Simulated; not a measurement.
# BaTiO3, PBE +U with spin-orbit coupling: a self-consistent calculation at fixed positions

Program: an electronic-structure code (development build), plane waves with its own PAW datasets. The cell matches entry 9015616 of the Crystallography Open Database, at 0.967 times its volume per atom.

## Input

Lengths are in Å, energies in eV and positions fractional. Keys for the starting density, mixing and convergence are left out.

```yaml
crystal:
  lattice:
    - [3.95948021, 0.0, 0.0]
    - [0.01084938, 3.95946043, 0.0]
    - [0.01084938, 0.01081971, 3.95945054]
  atoms:
    - { symbol: Ba, position: [0.0, 0.0, 0.0] }
    - { symbol: Ti, position: [0.4847, 0.4847, 0.4847], spin: 1, spin_axis: [0.00274, 0.00273, 0.99999] }
    - { symbol: O, position: [0.5088, 0.5088, 0.0183] }
    - { symbol: O, position: [0.0183, 0.5088, 0.5088] }
    - { symbol: O, position: [0.5088, 0.0183, 0.5088] }
kpoints:
  mp_grid: { grid: [5, 5, 5], shift: [0.0, 0.0, 0.0] }
magnetization:
  noncollinear: true
  spin_orbit: true
scf:
  occupations: { method: fermi_dirac }
hamiltonian:
  pseudopotentials: { kind: paw_fr }
  xc: pbe
  hubbard:
    projectors: all-electron-ortho-atomic
    sites: [{ species: Ti, l: d, u_eff: 6.44 }]
basis:
  ecutwfc: 420
```

## Result

- Free energy: -10158.7171 eV per cell, -2031.7434 eV per atom (its zero depends on the PAW datasets)
- Energy extrapolated to zero smearing: -10158.7171 eV per cell
- Valence electrons: 40
- k-points at the start of the run: 125
- Spin: spinor wavefunctions, with every site's spin moment under 0.01 μB

Electrons near each atom are the smooth valence density's integral over a sphere (radii in Å: Ba 1.40, Ti 1.40, O 0.95). The spheres may overlap, only waves up to 11 Å⁻¹ are summed, and the values aren't ionic charges.

| Atom | Electrons |
|---|---|
| Ba 1 | 7.48 |
| Ti 2 | 12.00 |
| O 3 | 5.78 |
| O 4 | 5.78 |
| O 5 | 5.78 |

Eigenvalues of the Hubbard occupation matrices (spin and orbital together):

- Ti 2 3d: 0.16 0.16 0.17 0.17 0.17 0.17 0.29 0.29 0.29 0.29

Long-wave Fourier components of the smooth valence density, as its integral over the cell times exp(-iG·r), in electrons:

| h k l | d, Å | Re | Im |
|---|---|---|---|
| 1 0 0 | 3.959 | -8.41 | -0.86 |
| 0 0 1 | 3.959 | -8.41 | -0.86 |
| 0 1 0 | 3.959 | -8.41 | -0.86 |
| 1 0 1 | 2.804 | 5.34 | 2.33 |
| 1 1 0 | 2.804 | 5.34 | 2.33 |
| 0 1 1 | 2.804 | 5.34 | 2.33 |
| 1 0 -1 | 2.796 | 5.34 | 0.00 |
| 1 -1 0 | 2.796 | 5.34 | 0.00 |
| 0 1 -1 | 2.796 | 5.34 | 0.00 |
| 1 1 1 | 2.292 | 7.02 | -4.09 |
| 1 -1 -1 | 2.284 | 7.02 | 1.37 |
| 1 1 -1 | 2.284 | 7.02 | -1.37 |
| 1 -1 1 | 2.284 | 7.02 | -1.37 |
| 2 0 0 | 1.980 | 14.4 | -0.49 |

This state isn't known to be the ground state.
